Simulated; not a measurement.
# O, revPBE: a self-consistent calculation at fixed positions

Program: an electronic-structure code (development build), plane waves with its own PAW datasets. The system is an isolated atom, molecule or cluster in a periodic box.

## Input

Lengths are in Å, energies in eV and positions fractional. Keys for the starting density, mixing and convergence are left out.

```yaml
crystal:
  lattice:
    - [11.295353, 0.0, 0.0]
    - [0.0, 10.416873, 0.0]
    - [0.0, 0.0, 10.61462]
  atoms:
    - { symbol: O, position: [0.010851, 0.398213, 0.4533] }
kpoints:
  mp_grid: { grid: [1, 1, 1], shift: [0.0, 0.0, 0.0] }
magnetization:
  spin_polarized: false
scf:
  occupations: { method: fermi_dirac }
  lower_state_search: "off"
hamiltonian:
  pseudopotentials: { kind: paw }
  xc: revpbe
basis:
  ecutwfc: 420
```

## Result

- Free energy: -561.9407 eV per cell, -561.9407 eV per atom (its zero depends on the PAW datasets)
- Energy extrapolated to zero smearing: -561.7498 eV per cell
- Valence electrons: 6
- k-points at the start of the run: 1
- Spin: not polarised

Electrons near each atom are the smooth valence density's integral over a sphere (radii in Å: O 0.95). The spheres may overlap, only waves up to 11 Å⁻¹ are summed, and the values aren't ionic charges.

| Atom | Electrons |
|---|---|
| O 1 | 5.01 |

Long-wave Fourier components of the smooth valence density, as its integral over the cell times exp(-iG·r), in electrons:

| h k l | d, Å | Re | Im |
|---|---|---|---|
| 1 0 0 | 11.295 | 5.82 | -0.40 |
| 0 0 1 | 10.615 | -5.56 | -1.68 |
| 0 1 0 | 10.417 | -4.66 | -3.46 |
| 1 0 1 | 7.735 | -5.51 | -1.26 |
| 1 0 -1 | 7.735 | -5.29 | 2.00 |
| 1 1 0 | 7.658 | -4.75 | -3.06 |
| 1 -1 0 | 7.658 | -4.29 | 3.67 |
| 0 1 1 | 7.435 | 3.35 | 4.52 |
| 0 1 -1 | 7.435 | 5.29 | 1.91 |
| 1 1 1 | 6.210 | 3.56 | 4.17 |
| 1 1 -1 | 6.210 | 5.27 | 1.50 |
| 1 -1 1 | 6.210 | 5.02 | -2.20 |
| 1 -1 -1 | 6.210 | 2.95 | -4.61 |
| 2 0 0 | 5.648 | 5.33 | -0.73 |

This state isn't known to be the ground state.
